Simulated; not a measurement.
# NaBr6YCs2, a composed functional: a self-consistent calculation at fixed positions

Program: an electronic-structure code (development build), plane waves with its own PAW datasets. The cell is a slab in vacuum. It was generated, and needn't be a real material.

## Input

Lengths are in Å, energies in eV and positions fractional. Keys for the starting density, mixing and convergence are left out.

```yaml
crystal:
  lattice:
    - [7.93017, 0.0, 0.0]
    - [4.031982, 6.839025, 0.0]
    - [0.0, 0.0, 16.398528]
  atoms:
    - { symbol: Na, position: [0.511314, 0.545723, 0.065513] }
    - { symbol: Br, position: [0.126299, 0.513881, 0.362418] }
    - { symbol: Br, position: [0.586436, 0.042832, 0.340346] }
    - { symbol: Br, position: [0.383626, 0.90684, 0.150951] }
    - { symbol: Br, position: [0.914301, 0.34369, 0.154172] }
    - { symbol: Br, position: [0.402428, 0.372262, 0.143068] }
    - { symbol: Br, position: [0.065364, 0.050527, 0.358249] }
    - { symbol: "Y", position: [0.227527, 0.198986, 0.241917] }
    - { symbol: Cs, position: [0.607107, 0.492375, 0.339191] }
    - { symbol: Cs, position: [0.905097, 0.855808, 0.106155] }
kpoints:
  mp_grid: { grid: [3, 3, 1], shift: [0.5, 0.0, 0.0] }
magnetization:
  spin_polarized: false
scf:
  occupations: { method: gaussian, width: 0.0568 }
  lower_state_search: "off"
hamiltonian:
  pseudopotentials: { kind: paw }
  xc:
    exchange: { pbe: { weight: 1.0, kappa: 0.786, mu: 0.123 } }
    correlation: { pbe: { weight: 1.0, beta: 0.0626 } }
basis:
  ecutwfc: 420
```

## Result

- Free energy: -32814.4611 eV per cell, -3281.4461 eV per atom (its zero depends on the PAW datasets)
- Energy extrapolated to zero smearing: -32814.4611 eV per cell
- Valence electrons: 80
- k-points at the start of the run: 5
- Spin: not polarised

Electrons near each atom are the smooth valence density's integral over a sphere (radii in Å: Na 1.40, Br 1.40, Y 1.40, Cs 1.40). The spheres may overlap, only waves up to 11 Å⁻¹ are summed, and the values aren't ionic charges.

| Atom | Electrons |
|---|---|
| Na 1 | 8.38 |
| Br 2 | 6.03 |
| Br 3 | 6.04 |
| Br 4 | 6.19 |
| Br 5 | 6.15 |
| Br 6 | 6.15 |
| Br 7 | 6.04 |
| Y 8 | 8.89 |
| Cs 9 | 6.68 |
| Cs 10 | 6.66 |

Long-wave Fourier components of the smooth valence density, as its integral over the cell times exp(-iG·r), in electrons:

| h k l | d, Å | Re | Im |
|---|---|---|---|
| 0 0 1 | 16.398 | 9.98 | -59.7 |
| 0 0 2 | 8.199 | -16.2 | -7.40 |
| 1 1 0 | 6.890 | 1.05 | -4.79 |
| 0 1 0 | 6.839 | -4.49 | -10.3 |
| 1 0 0 | 6.831 | -6.10 | -8.31 |
| 1 1 1 | 6.352 | 0.31 | 2.18 |
| 1 1 -1 | 6.352 | 10.4 | -4.86 |
| 0 1 1 | 6.312 | -15.9 | 4.69 |
| 0 1 -1 | 6.312 | 6.99 | 3.30 |
| 1 0 1 | 6.306 | -14.7 | 3.74 |
| 1 0 -1 | 6.306 | 2.11 | -2.42 |
| 0 0 3 | 5.466 | 4.50 | -17.1 |
| 1 1 2 | 5.275 | 9.15 | 2.61 |
| 1 1 -2 | 5.275 | 13.9 | 8.33 |

This state isn't known to be the ground state.
